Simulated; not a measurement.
# FeSnZn2S4, PBE: a self-consistent calculation at fixed positions

Program: an electronic-structure code (development build), plane waves with its own PAW datasets. The cell is a known structure type with other elements put in, at an estimated volume. It was generated, and needn't be a real material.

## Input

Lengths are in Å, energies in eV and positions fractional. Keys for the starting density, mixing and convergence are left out.

```yaml
crystal:
  lattice:
    - [0.0, 5.668969, 0.0]
    - [5.668969, 0.0, 0.0]
    - [2.834485, 2.834485, -5.412186]
  atoms:
    - { symbol: Fe, position: [0.0, 0.0, 0.0] }
    - { symbol: Sn, position: [0.5, 0.5, 0.0] }
    - { symbol: Zn, position: [0.25, 0.75, 0.5] }
    - { symbol: Zn, position: [0.75, 0.25, 0.5] }
    - { symbol: S, position: [0.377, 0.377, 0.736] }
    - { symbol: S, position: [0.623, 0.113, 0.264] }
    - { symbol: S, position: [0.887, 0.887, 0.736] }
    - { symbol: S, position: [0.113, 0.623, 0.264] }
kpoints:
  mp_grid: { grid: [4, 4, 4], shift: [0.0, 0.0, 0.5] }
magnetization:
  spin_polarized: false
scf:
  occupations: { method: fermi_dirac, width: 0.0506 }
  lower_state_search: "off"
hamiltonian:
  pseudopotentials: { kind: paw }
  xc: pbe
basis:
  ecutwfc: 420
```

## Result

- Free energy: -20752.4681 eV per cell, -2594.0585 eV per atom (its zero depends on the PAW datasets)
- Energy extrapolated to zero smearing: -20752.4135 eV per cell
- Valence electrons: 78
- k-points at the start of the run: 11
- Spin: not polarised

Electrons near each atom are the smooth valence density's integral over a sphere (radii in Å: Fe 1.40, Sn 1.40, Zn 1.40, S 1.32). The spheres may overlap, only waves up to 11 Å⁻¹ are summed, and the values aren't ionic charges.

| Atom | Electrons |
|---|---|
| Fe 1 | 15.36 |
| Sn 2 | 12.28 |
| Zn 3 | 11.31 |
| Zn 4 | 11.31 |
| S 5 | 5.39 |
| S 6 | 5.39 |
| S 7 | 5.39 |
| S 8 | 5.39 |

Long-wave Fourier components of the smooth valence density, as its integral over the cell times exp(-iG·r), in electrons:

| h k l | d, Å | Re | Im |
|---|---|---|---|
| 0 0 1 | 5.412 | 3.04 | 0.00 |
| 0 1 0 | 5.022 | 3.33 | 0.00 |
| 0 1 1 | 5.022 | 3.33 | 0.00 |
| 1 0 0 | 5.022 | 3.33 | 0.00 |
| 1 0 1 | 5.022 | 3.33 | 0.00 |
| 1 1 1 | 4.009 | 3.92 | 0.00 |
| 1 -1 0 | 4.009 | 3.92 | 0.00 |
| 1 1 0 | 3.221 | 37.9 | 11.7 |
| 1 1 2 | 3.221 | 37.9 | -11.7 |
| 1 -1 1 | 3.221 | 37.9 | 11.7 |
| 1 -1 -1 | 3.221 | 37.9 | -11.7 |
| 0 1 2 | 3.044 | 3.09 | 0.00 |
| 0 1 -1 | 3.044 | 3.09 | 0.00 |
| 1 0 2 | 3.044 | 3.09 | 0.00 |

This state isn't known to be the ground state.
